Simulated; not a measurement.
# Ru2O4, PBE0: a self-consistent calculation at fixed positions

Program: an electronic-structure code (development build), plane waves with its own PAW datasets. The cell is a known structure type with other elements put in, at an estimated volume. It was generated, and needn't be a real material.

## Input

Lengths are in Å, energies in eV and positions fractional. Keys for the starting density, mixing and convergence are left out.

```yaml
crystal:
  lattice:
    - [4.42443706, 0.0, 0.0]
    - [0.0, 4.42443706, 0.0]
    - [0.0, 0.0, 3.09415011]
  atoms:
    - { symbol: Ru, position: [0.0, 0.0, 0.0], spin: 2.0 }
    - { symbol: Ru, position: [0.5, 0.5, 0.5], spin: 2.0 }
    - { symbol: O, position: [0.3077, 0.3077, 0.0] }
    - { symbol: O, position: [0.1923, 0.8077, 0.5] }
    - { symbol: O, position: [0.6923, 0.6923, 0.0] }
    - { symbol: O, position: [0.8077, 0.1923, 0.5] }
kpoints:
  mp_grid: { grid: [4, 4, 6], shift: [0, 0, 0] }
magnetization:
  spin_polarized: true
scf:
  occupations: { method: gaussian, width: 0.0154 }
hamiltonian:
  pseudopotentials: { kind: paw }
  xc: pbe0
basis:
  ecutwfc: 420
```

## Result

- Free energy: -14025.1370 eV per cell, -2337.5228 eV per atom (its zero depends on the PAW datasets)
- Energy extrapolated to zero smearing: -14025.1370 eV per cell
- Valence electrons: 56
- k-points at the start of the run: 24
- Spin: collinear
- Total spin moment of the cell: about 0.0 μB

Electrons near each atom are the smooth valence density's integral over a sphere (radii in Å: Ru 1.40, O 0.95). The spheres may overlap, only waves up to 11 Å⁻¹ are summed, and the values aren't ionic charges. The spin moments are the program's own, from other spheres that don't overlap.

| Atom | Electrons | Spin moment, μB |
|---|---|---|
| Ru 1 | 15.93 | 1.06 |
| Ru 2 | 15.93 | -1.06 |
| O 3 | 5.84 | -0.01 |
| O 4 | 5.84 | 0.01 |
| O 5 | 5.84 | -0.01 |
| O 6 | 5.84 | 0.01 |

Long-wave Fourier components of the smooth valence density, as its integral over the cell times exp(-iG·r), in electrons:

| h k l | d, Å | Re | Im |
|---|---|---|---|
| 1 1 0 | 3.128 | 21.7 | 0.00 |
| 1 -1 0 | 3.128 | 21.7 | 0.00 |
| 0 1 1 | 2.536 | 10.4 | 0.00 |
| 0 1 -1 | 2.536 | 10.4 | 0.00 |
| 1 0 1 | 2.536 | 10.4 | 0.00 |
| 1 0 -1 | 2.536 | 10.4 | 0.00 |
| 0 2 0 | 2.212 | 3.24 | 0.00 |
| 2 0 0 | 2.212 | 3.24 | 0.00 |
| 1 1 1 | 2.200 | -11.8 | 0.00 |
| 1 1 -1 | 2.200 | -11.8 | 0.00 |
| 1 -1 1 | 2.200 | 11.8 | 0.00 |
| 1 -1 -1 | 2.200 | 11.8 | 0.00 |
| 1 2 0 | 1.979 | 7.60 | 0.00 |
| 1 -2 0 | 1.979 | -7.60 | 0.00 |

This state isn't known to be the ground state.
